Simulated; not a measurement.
# Pd3Pb3, PBE: a self-consistent calculation at fixed positions

Program: an electronic-structure code (development build), plane waves with its own PAW datasets. The cell is a known structure type with other elements put in, at an estimated volume. It was generated, and needn't be a real material.

## Input

Lengths are in Å, energies in eV and positions fractional. Keys for the starting density, mixing and convergence are left out.

```yaml
crystal:
  lattice:
    - [2.85664755, 4.94785641, 0.0]
    - [-2.85664755, 4.94785641, 0.0]
    - [0.0, 0.0, 4.45552523]
  atoms:
    - { symbol: Pd, position: [0.5, 0.5, 0.0], spin: 1, spin_axis: [0.47572, -0.21563, 0.85276] }
    - { symbol: Pd, position: [0.5, 0.0, 0.0], spin: 1, spin_axis: [-0.02072, -0.84567, 0.5333] }
    - { symbol: Pd, position: [0.0, 0.5, 0.0], spin: 1, spin_axis: [0.61551, -0.58525, 0.52785] }
    - { symbol: Pb, position: [0.3333, 0.3334, 0.5] }
    - { symbol: Pb, position: [0.6666, 0.6667, 0.5] }
    - { symbol: Pb, position: [0.0, 0.0, 0.0] }
kpoints:
  mp_grid: { grid: [4, 4, 4], shift: [0.0, 0.0, 0.0] }
magnetization:
  noncollinear: true
  spin_orbit: false
scf:
  occupations: { method: fermi_dirac }
hamiltonian:
  pseudopotentials: { kind: paw }
  xc: pbe
basis:
  ecutwfc: 420
```

## Result

- Free energy: -56638.5461 eV per cell, -9439.7577 eV per atom (its zero depends on the PAW datasets)
- Energy extrapolated to zero smearing: -56638.5051 eV per cell
- Valence electrons: 96
- k-points at the start of the run: 48
- Spin: spinor wavefunctions, with every site's spin moment under 0.01 μB

Electrons near each atom are the smooth valence density's integral over a sphere (radii in Å: Pd 1.40, Pb 1.40). The spheres may overlap, only waves up to 11 Å⁻¹ are summed, and the values aren't ionic charges.

| Atom | Electrons |
|---|---|
| Pd 1 | 17.45 |
| Pd 2 | 17.45 |
| Pd 3 | 17.45 |
| Pb 4 | 12.18 |
| Pb 5 | 12.18 |
| Pb 6 | 12.05 |

Long-wave Fourier components of the smooth valence density, as the integral over the cell of the density times exp(-iG·r), in electrons:

| h k l | d, Å | Re | Im |
|---|---|---|---|
| 0 1 0 | 4.948 | -15.3 | 0.00 |
| 1 0 0 | 4.948 | -15.3 | 0.00 |
| 1 1 0 | 4.948 | -15.2 | 0.00 |
| 0 0 1 | 4.455 | 33.8 | 0.00 |
| 0 1 1 | 3.311 | 3.91 | 0.00 |
| 0 1 -1 | 3.311 | 3.91 | 0.00 |
| 1 0 1 | 3.311 | 3.91 | 0.00 |
| 1 0 -1 | 3.311 | 3.91 | 0.00 |
| 1 1 1 | 3.311 | 3.91 | 0.00 |
| 1 1 -1 | 3.311 | 3.91 | 0.00 |
| 1 -1 0 | 2.857 | 9.95 | 0.01 |
| 1 2 0 | 2.857 | 9.95 | 0.00 |
| 2 1 0 | 2.857 | 9.95 | 0.00 |
| 0 2 0 | 2.474 | 29.2 | 0.00 |

This state isn't known to be the ground state.
